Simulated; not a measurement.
# Lu2Pb4, a composed functional: a self-consistent calculation at fixed positions

Program: an electronic-structure code (development build), plane waves with its own PAW datasets. The cell is a known structure type with other elements put in, at an estimated volume, with no exact symmetry. It was generated, and needn't be a real material.

## Input

Lengths are in Å, energies in eV and positions fractional. Keys for the starting density, mixing and convergence are left out.

```yaml
crystal:
  lattice:
    - [0.00416363, 7.69200186, 0.00208434]
    - [3.83539251, 0.00208131, -0.00182493]
    - [1.92196839, 1.92219651, -6.77841187]
  atoms:
    - { symbol: Lu, position: [0.995245, 0.022334, 0.989631] }
    - { symbol: Lu, position: [0.495856, 0.003574, 0.001186] }
    - { symbol: Pb, position: [0.165282, 0.338721, 0.336838] }
    - { symbol: Pb, position: [0.665515, 0.329763, 0.337167] }
    - { symbol: Pb, position: [0.32911, 0.671748, 0.668082] }
    - { symbol: Pb, position: [0.82505, 0.671766, 0.662178] }
kpoints:
  mp_grid: { grid: [3, 5, 3], shift: [0.0, 0.5, 0.5] }
magnetization:
  spin_polarized: false
scf:
  occupations: { method: methfessel_paxton, width: 0.157 }
  lower_state_search: "off"
hamiltonian:
  pseudopotentials: { kind: paw }
  xc:
    exchange: { pbe: { weight: 1.0, kappa: 1.242, mu: 0.2358 } }
    correlation: { pbe: { weight: 1.0, beta: 0.0622 } }
basis:
  ecutwfc: 420
```

## Result

- Free energy: -77331.9528 eV per cell, -12888.6588 eV per atom (its zero depends on the PAW datasets)
- Energy extrapolated to zero smearing: -77331.9543 eV per cell
- Valence electrons: 106
- k-points at the start of the run: 23
- Spin: not polarised

Electrons near each atom are the smooth valence density's integral over a sphere (radii in Å: Lu 1.40, Pb 1.40). The spheres may overlap, only waves up to 11 Å⁻¹ are summed, and the values aren't ionic charges.

| Atom | Electrons |
|---|---|
| Lu 1 | 22.63 |
| Lu 2 | 22.64 |
| Pb 3 | 11.95 |
| Pb 4 | 11.95 |
| Pb 5 | 11.96 |
| Pb 6 | 11.96 |

Long-wave Fourier components of the smooth valence density, as its integral over the cell times exp(-iG·r), in electrons:

| h k l | d, Å | Re | Im |
|---|---|---|---|
| 1 0 0 | 7.401 | -0.27 | 0.24 |
| 0 0 1 | 6.778 | 20.4 | 1.48 |
| 1 0 1 | 5.856 | -0.06 | 0.92 |
| 1 0 -1 | 4.433 | -0.10 | -1.47 |
| 2 0 0 | 3.700 | 18.8 | 1.22 |
| 2 0 1 | 3.699 | 21.2 | 2.55 |
| 0 1 1 | 3.691 | 19.9 | -1.54 |
| 0 1 0 | 3.690 | 20.0 | -2.74 |
| 1 0 2 | 3.459 | 0.44 | 3.24 |
| 1 1 1 | 3.407 | 0.81 | -0.71 |
| 1 -1 0 | 3.403 | -0.49 | 2.57 |
| 0 0 2 | 3.389 | 20.5 | 2.34 |
| 1 1 0 | 3.209 | -0.11 | -1.77 |
| 1 -1 -1 | 3.209 | -0.06 | 0.52 |

This state isn't known to be the ground state.
